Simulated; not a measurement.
# Fe4S4, LDA: a self-consistent calculation at fixed positions

Program: an electronic-structure code (development build), plane waves with its own PAW datasets. The cell is a slab in vacuum. It was generated, and needn't be a real material.

## Input

Lengths are in Å, energies in eV and positions fractional. Keys for the starting density, mixing and convergence are left out.

```yaml
crystal:
  lattice:
    - [3.399178, 0.0, 0.0]
    - [0.013864, -5.652482, 0.0]
    - [0.0, 0.0, 18.717265]
  atoms:
    - { symbol: Fe, position: [0.920139, 0.985969, 0.031683] }
    - { symbol: Fe, position: [0.392996, 0.996791, 0.181689] }
    - { symbol: Fe, position: [0.897973, 0.53165, 0.022736] }
    - { symbol: Fe, position: [0.453839, 0.545457, 0.17653] }
    - { symbol: S, position: [0.916787, 0.253138, 0.131812] }
    - { symbol: S, position: [0.45079, 0.258774, 0.282992] }
    - { symbol: S, position: [0.473392, 0.689973, 0.077189] }
    - { symbol: S, position: [0.930103, 0.712052, 0.239166] }
kpoints:
  mp_grid: { grid: [5, 3, 1], shift: [0.5, 0.5, 0.0] }
magnetization:
  spin_polarized: false
scf:
  occupations: { method: fermi_dirac }
  lower_state_search: "off"
hamiltonian:
  pseudopotentials: { kind: paw }
  xc: lda
basis:
  ecutwfc: 420
```

## Result

- Free energy: -21153.1391 eV per cell, -2644.1424 eV per atom (its zero depends on the PAW datasets)
- Energy extrapolated to zero smearing: -21152.8709 eV per cell
- Valence electrons: 88
- k-points at the start of the run: 8
- Spin: not polarised

Electrons near each atom are the smooth valence density's integral over a sphere (radii in Å: Fe 1.40, S 1.32). The spheres may overlap, only waves up to 11 Å⁻¹ are summed, and the values aren't ionic charges.

| Atom | Electrons |
|---|---|
| Fe 1 | 15.28 |
| Fe 2 | 15.58 |
| Fe 3 | 15.82 |
| Fe 4 | 16.28 |
| S 5 | 5.34 |
| S 6 | 4.96 |
| S 7 | 5.90 |
| S 8 | 5.24 |

Long-wave Fourier components of the smooth valence density, as the integral over the cell of the density times exp(-iG·r), in electrons:

| h k l | d, Å | Re | Im |
|---|---|---|---|
| 0 0 1 | 18.717 | 53.1 | -52.6 |
| 0 0 2 | 9.359 | 1.73 | -42.6 |
| 0 0 3 | 6.239 | -4.45 | -6.65 |
| 0 1 0 | 5.652 | -2.38 | 7.99 |
| 0 1 1 | 5.411 | 1.39 | 8.53 |
| 0 1 -1 | 5.411 | -4.73 | 7.20 |
| 0 1 2 | 4.838 | 4.89 | 3.75 |
| 0 1 -2 | 4.838 | -6.94 | 3.59 |
| 0 0 4 | 4.679 | 16.6 | 4.19 |
| 0 1 3 | 4.189 | 0.53 | -0.34 |
| 0 1 -3 | 4.189 | -2.85 | 0.09 |
| 0 0 5 | 3.744 | 30.2 | -8.14 |
| 0 1 4 | 3.604 | -1.91 | 4.48 |
| 0 1 -4 | 3.604 | 0.88 | 5.20 |

This state isn't known to be the ground state. Spin polarisation was switched off, and a magnetic state may lie much lower.
